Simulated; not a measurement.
# EuS, PBE: a self-consistent calculation at fixed positions

Program: an electronic-structure code (development build), plane waves with its own PAW datasets. The cell is a known structure type with other elements put in, then strained and with its atoms displaced. It was generated, and needn't be a real material.

## Input

Lengths are in Å, energies in eV and positions fractional. Keys for the starting density, mixing and convergence are left out.

```yaml
crystal:
  lattice:
    - [0.018846, 3.013486, 3.040161]
    - [3.023618, 0.015302, 3.043705]
    - [3.036375, 3.029787, 0.002545]
  atoms:
    - { symbol: Eu, position: [0.993871, 0.02648, 0.983548] }
    - { symbol: S, position: [0.503752, 0.520507, 0.505058] }
kpoints:
  mp_grid: { grid: [5, 5, 5], shift: [0.5, 0.5, 0.5] }
magnetization:
  spin_polarized: false
scf:
  occupations: { method: fermi_dirac }
  lower_state_search: "off"
hamiltonian:
  pseudopotentials: { kind: paw }
  xc: pbe
basis:
  ecutwfc: 420
```

## Result

- Free energy: -9665.9840 eV per cell, -4832.9920 eV per atom (its zero depends on the PAW datasets)
- Energy extrapolated to zero smearing: -9665.5407 eV per cell
- Valence electrons: 23
- k-points at the start of the run: 63
- Spin: not polarised

Electrons near each atom are the smooth valence density's integral over a sphere (radii in Å: Eu 1.40, S 1.32). The spheres may overlap, only waves up to 11 Å⁻¹ are summed, and the values aren't ionic charges.

| Atom | Electrons |
|---|---|
| Eu 1 | 14.69 |
| S 2 | 5.31 |

Long-wave Fourier components of the smooth valence density, as its integral over the cell times exp(-iG·r), in electrons:

| h k l | d, Å | Re | Im |
|---|---|---|---|
| 1 1 1 | 3.507 | 7.61 | 0.36 |
| 0 0 1 | 3.503 | 7.49 | 1.24 |
| 0 1 0 | 3.483 | 7.41 | -1.37 |
| 1 0 0 | 3.478 | 7.52 | 0.50 |
| 1 1 0 | 3.041 | 12.4 | -1.66 |
| 0 1 1 | 3.020 | 12.4 | -1.05 |
| 1 0 1 | 3.014 | 12.3 | 1.22 |
| 1 2 1 | 2.145 | 7.53 | -1.59 |
| 1 1 2 | 2.145 | 7.65 | 0.29 |
| 0 1 -1 | 2.141 | 7.43 | -1.86 |
| 1 0 -1 | 2.141 | 7.66 | -0.42 |
| 2 1 1 | 2.140 | 7.64 | -0.13 |
| 1 -1 0 | 2.122 | 7.40 | 1.43 |
| 2 2 1 | 1.834 | 4.69 | -0.63 |

This state isn't known to be the ground state.
